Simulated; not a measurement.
# SbY, r2SCAN: a self-consistent calculation at fixed positions

Program: an electronic-structure code (development build), plane waves with its own PAW datasets. The cell is a known structure type with other elements put in, at an estimated volume. It was generated, and needn't be a real material.

## Input

Lengths are in Å, energies in eV and positions fractional. Keys for the starting density, mixing and convergence are left out.

```yaml
crystal:
  lattice:
    - [0.0, 2.98729, 2.98729]
    - [2.98729, 0.0, 2.98729]
    - [2.98729, 2.98729, 0.0]
  atoms:
    - { symbol: Sb, position: [0.5, 0.5, 0.5] }
    - { symbol: "Y", position: [0.0, 0.0, 0.0] }
kpoints:
  mp_grid: { grid: [5, 5, 5], shift: [0.0, 0.0, 0.0] }
magnetization:
  spin_polarized: false
scf:
  occupations: { method: gaussian, width: 0.1164 }
  lower_state_search: "off"
hamiltonian:
  pseudopotentials: { kind: paw }
  xc: r2scan
basis:
  ecutwfc: 500
```

## Result

- Free energy: -10361.4861 eV per cell, -5180.7431 eV per atom (its zero depends on the PAW datasets)
- Energy extrapolated to zero smearing: -10361.4833 eV per cell
- Valence electrons: 26
- k-points at the start of the run: 10
- Spin: not polarised

Electrons near each atom are the smooth valence density's integral over a sphere (radii in Å: Sb 1.40, Y 1.40). The spheres may overlap, only waves up to 11 Å⁻¹ are summed, and the values aren't ionic charges.

| Atom | Electrons |
|---|---|
| Sb 1 | 13.46 |
| Y 2 | 8.90 |

Long-wave Fourier components of the smooth valence density, as its integral over the cell times exp(-iG·r), in electrons:

| h k l | d, Å | Re | Im |
|---|---|---|---|
| 0 1 0 | 3.449 | -3.95 | 0.00 |
| 1 0 0 | 3.449 | -3.95 | 0.00 |
| 0 0 1 | 3.449 | -3.95 | 0.00 |
| 1 1 1 | 3.449 | -3.95 | 0.00 |
| 0 1 1 | 2.987 | 14.1 | 0.00 |
| 1 0 1 | 2.987 | 14.1 | 0.00 |
| 1 1 0 | 2.987 | 14.1 | 0.00 |
| 0 1 -1 | 2.112 | 9.35 | 0.00 |
| 1 0 -1 | 2.112 | 9.35 | 0.00 |
| 1 1 2 | 2.112 | 9.35 | 0.00 |
| 1 2 1 | 2.112 | 9.35 | 0.00 |
| 1 -1 0 | 2.112 | 9.35 | 0.00 |
| 2 1 1 | 2.112 | 9.35 | 0.00 |
| 0 2 1 | 1.801 | -2.77 | 0.00 |

This state isn't known to be the ground state.
